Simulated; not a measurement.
# P12, r2SCAN: a self-consistent calculation at fixed positions

Program: an electronic-structure code (development build), plane waves with its own PAW datasets. The cell is a slab in vacuum. It was generated, and needn't be a real material.

## Input

Lengths are in Å, energies in eV and positions fractional. Keys for the starting density, mixing and convergence are left out.

```yaml
crystal:
  lattice:
    - [4.132208, 0.0, 0.0]
    - [-0.011483, -3.216001, 0.0]
    - [0.0, 0.0, 25.510531]
  atoms:
    - { symbol: P, position: [0.897853, 0.985034, 0.03912] }
    - { symbol: P, position: [0.908827, 0.469072, 0.246282] }
    - { symbol: P, position: [0.904007, 0.990388, 0.447541] }
    - { symbol: P, position: [0.592519, 0.517906, 0.042609] }
    - { symbol: P, position: [0.585313, 0.01432, 0.249099] }
    - { symbol: P, position: [0.567595, 0.51776, 0.44756] }
    - { symbol: P, position: [0.083962, 0.460289, 0.162351] }
    - { symbol: P, position: [0.046647, 0.993484, 0.369783] }
    - { symbol: P, position: [0.060182, 0.482993, 0.569591] }
    - { symbol: P, position: [0.372038, 0.985687, 0.164301] }
    - { symbol: P, position: [0.377886, 0.503648, 0.3672] }
    - { symbol: P, position: [0.386632, 0.981256, 0.573296] }
kpoints:
  mp_grid: { grid: [4, 6, 1], shift: [0.5, 0.0, 0.0] }
magnetization:
  spin_polarized: false
scf:
  occupations: { method: fermi_dirac }
  lower_state_search: "off"
hamiltonian:
  pseudopotentials: { kind: paw }
  xc: r2scan
basis:
  ecutwfc: 500
```

## Result

- Free energy: -9106.1009 eV per cell, -758.8417 eV per atom (its zero depends on the PAW datasets)
- Energy extrapolated to zero smearing: -9106.0714 eV per cell
- Valence electrons: 60
- k-points at the start of the run: 12
- Spin: not polarised

Electrons near each atom are the smooth valence density's integral over a sphere (radii in Å: P 1.39). The spheres may overlap, only waves up to 11 Å⁻¹ are summed, and the values aren't ionic charges.

| Atom | Electrons |
|---|---|
| P 1 | 4.84 |
| P 2 | 5.06 |
| P 3 | 5.16 |
| P 4 | 4.83 |
| P 5 | 4.99 |
| P 6 | 5.03 |
| P 7 | 5.25 |
| P 8 | 5.19 |
| P 9 | 4.69 |
| P 10 | 5.21 |
| P 11 | 5.05 |
| P 12 | 4.68 |

Long-wave Fourier components of the smooth valence density, as its integral over the cell times exp(-iG·r), in electrons:

| h k l | d, Å | Re | Im |
|---|---|---|---|
| 0 0 1 | 25.511 | -10.1 | -26.9 |
| 0 0 2 | 12.755 | 6.98 | -5.47 |
| 0 0 3 | 8.504 | -2.66 | -2.04 |
| 0 0 4 | 6.378 | -0.10 | -1.24 |
| 0 0 5 | 5.102 | 13.7 | -2.89 |
| 0 0 6 | 4.252 | -5.94 | -8.42 |
| 1 0 0 | 4.132 | 1.24 | -0.15 |
| 1 0 1 | 4.079 | 0.50 | 2.85 |
| 1 0 -1 | 4.079 | -1.48 | 3.80 |
| 1 0 2 | 3.931 | -2.38 | 1.79 |
| 1 0 -2 | 3.931 | 2.52 | 2.15 |
| 1 0 3 | 3.717 | 2.09 | 2.40 |
| 1 0 -3 | 3.717 | -2.52 | 2.15 |
| 0 0 7 | 3.644 | 5.30 | -5.05 |

This state isn't known to be the ground state.
